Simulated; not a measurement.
# Y2O2Cl2, a composed functional: a self-consistent calculation at fixed positions

Program: an electronic-structure code (development build), plane waves with its own PAW datasets. The cell matches entry 9009190 of the Crystallography Open Database, at 1.006 times its volume per atom.

## Input

Lengths are in Å, energies in eV and positions fractional. Keys for the starting density, mixing and convergence are left out.

```yaml
crystal:
  lattice:
    - [3.910206, 0.0, 0.0]
    - [0.0, 3.910206, 0.0]
    - [0.0, 0.0, 6.60918]
  atoms:
    - { symbol: "Y", position: [0.0, 0.5, 0.18] }
    - { symbol: "Y", position: [0.5, 0.0, 0.82] }
    - { symbol: O, position: [0.0, 0.0, 0.0] }
    - { symbol: O, position: [0.5, 0.5, 0.0] }
    - { symbol: Cl, position: [0.0, 0.5, 0.64] }
    - { symbol: Cl, position: [0.5, 0.0, 0.36] }
kpoints:
  mp_grid: { grid: [3, 3, 2], shift: [0, 0, 0] }
magnetization:
  spin_polarized: false
scf:
  occupations: { method: fermi_dirac, width: 0.025 }
hamiltonian:
  pseudopotentials: { kind: paw }
  xc: { exchange: pbe, correlation: pbe, exx: { coeff: 0.362 } }
basis:
  ecutwfc: 420
```

## Result

The hybrid ran on the mesh above. Its free energy and density were then corrected to a 5×5×3 mesh, by adding the change that a PBE run showed between the two meshes.

- Free energy: -11014.1531 eV per cell, -1835.6922 eV per atom (its zero depends on the PAW datasets)
- Valence electrons: 48
- k-points at the start of the run: 6
- Spin: not polarised

Electrons near each atom are the smooth valence density's integral over a sphere (radii in Å: Y 1.40, O 0.95, Cl 1.28). The spheres may overlap, only waves up to 11 Å⁻¹ are summed, and the values aren't ionic charges.

| Atom | Electrons |
|---|---|
| Y 1 | 8.81 |
| Y 2 | 8.81 |
| O 3 | 5.79 |
| O 4 | 5.79 |
| Cl 5 | 6.31 |
| Cl 6 | 6.31 |

Long-wave Fourier components of the smooth valence density, as its integral over the cell times exp(-iG·r), in electrons:

| h k l | d, Å | Re | Im |
|---|---|---|---|
| 0 0 1 | 6.609 | 11.5 | 0.00 |
| 0 1 1 | 3.365 | 0.00 | 4.27 |
| 0 1 -1 | 3.365 | 0.00 | -4.27 |
| 1 0 1 | 3.365 | 0.00 | -4.27 |
| 1 0 -1 | 3.365 | 0.00 | 4.27 |
| 0 0 2 | 3.305 | 1.07 | 0.00 |
| 1 1 0 | 2.765 | -6.99 | 0.00 |
| 1 -1 0 | 2.765 | -6.99 | 0.00 |
| 1 1 1 | 2.551 | 7.99 | 0.00 |
| 1 1 -1 | 2.551 | 7.99 | 0.00 |
| 1 -1 1 | 2.551 | 7.99 | 0.00 |
| 1 -1 -1 | 2.551 | 7.99 | 0.00 |
| 0 1 2 | 2.524 | 0.00 | 11.7 |
| 0 1 -2 | 2.524 | 0.00 | -11.7 |

This state isn't known to be the ground state.
